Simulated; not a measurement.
# Ba2Mn2O6, PBE: a self-consistent calculation at fixed positions

Program: an electronic-structure code (development build), plane waves with its own PAW datasets. The cell is a known structure type with other elements put in, at an estimated volume. It was generated, and needn't be a real material.

## Input

Lengths are in Å, energies in eV and positions fractional. Keys for the starting density, mixing and convergence are left out.

```yaml
crystal:
  lattice:
    - [-3.984041, -2.830267, 2.836757]
    - [-3.984041, 2.830267, -2.836757]
    - [0.0, 2.830267, 2.836757]
  atoms:
    - { symbol: Ba, position: [0.0, 0.0, 0.0], spin: 0.0 }
    - { symbol: Ba, position: [0.5, 0.5, 0.0], spin: 0.0 }
    - { symbol: Mn, position: [0.005, 0.495, 0.51], spin: 4.5 }
    - { symbol: Mn, position: [0.505, 0.995, 0.51], spin: -4.5 }
    - { symbol: O, position: [0.245, 0.755, 0.49], spin: 0.0 }
    - { symbol: O, position: [0.745, 0.255, 0.49], spin: 0.0 }
    - { symbol: O, position: [0.242, 0.258, 0.49], spin: 0.0 }
    - { symbol: O, position: [0.742, 0.758, 0.49], spin: 0.0 }
    - { symbol: O, position: [0.495, 0.005, 0.984], spin: 0.0 }
    - { symbol: O, position: [0.995, 0.505, 0.984], spin: 0.0 }
kpoints:
  mp_grid: { grid: [3, 3, 5], shift: [0.0, 0.0, 0.0] }
magnetization:
  spin_polarized: true
  magnetic_field: 10.49
scf:
  occupations: { method: fermi_dirac }
hamiltonian:
  pseudopotentials: { kind: paw }
  xc: pbe
basis:
  ecutwfc: 420
```

## Result

- Free energy: -23108.0565 eV per cell, -2310.8057 eV per atom (its zero depends on the PAW datasets)
- Energy extrapolated to zero smearing: -23108.0102 eV per cell
- Valence electrons: 86
- k-points at the start of the run: 16
- Spin: collinear
- Total spin moment of the cell: about 0.0 μB

Electrons near each atom are the smooth valence density's integral over a sphere (radii in Å: Ba 1.40, Mn 1.40, O 0.95). The spheres may overlap, only waves up to 11 Å⁻¹ are summed, and the values aren't ionic charges. The spin moments are the program's own, from other spheres that don't overlap.

| Atom | Electrons | Spin moment, μB |
|---|---|---|
| Ba 1 | 7.43 | 0.00 |
| Ba 2 | 7.43 | 0.00 |
| Mn 3 | 15.03 | 2.35 |
| Mn 4 | 15.03 | -2.35 |
| O 5 | 5.63 | 0.00 |
| O 6 | 5.63 | 0.00 |
| O 7 | 5.63 | 0.04 |
| O 8 | 5.63 | -0.04 |
| O 9 | 5.63 | -0.06 |
| O 10 | 5.63 | 0.06 |

Long-wave Fourier components of the smooth valence density, as the integral over the cell of the density times exp(-iG·r), in electrons:

| h k l | d, Å | Re | Im |
|---|---|---|---|
| 0 0 1 | 4.007 | -23.1 | 1.25 |
| 1 -1 0 | 4.007 | -23.1 | 1.25 |
| 1 1 0 | 3.984 | -23.2 | 0.00 |
| 1 -1 1 | 2.837 | 17.2 | -4.29 |
| 1 -1 -1 | 2.830 | 17.1 | 0.00 |
| 0 2 0 | 2.825 | 17.1 | 2.15 |
| 1 1 1 | 2.825 | 17.1 | -2.15 |
| 1 1 -1 | 2.825 | 17.1 | 2.15 |
| 2 0 0 | 2.825 | 17.1 | -2.15 |
| 0 2 -1 | 2.311 | 8.05 | -5.48 |
| 2 0 1 | 2.311 | 8.05 | 5.48 |
| 0 2 1 | 2.307 | 8.13 | -0.01 |
| 2 0 -1 | 2.307 | 8.13 | 0.01 |
| 0 0 2 | 2.004 | 34.5 | 0.86 |

This state isn't known to be the ground state.
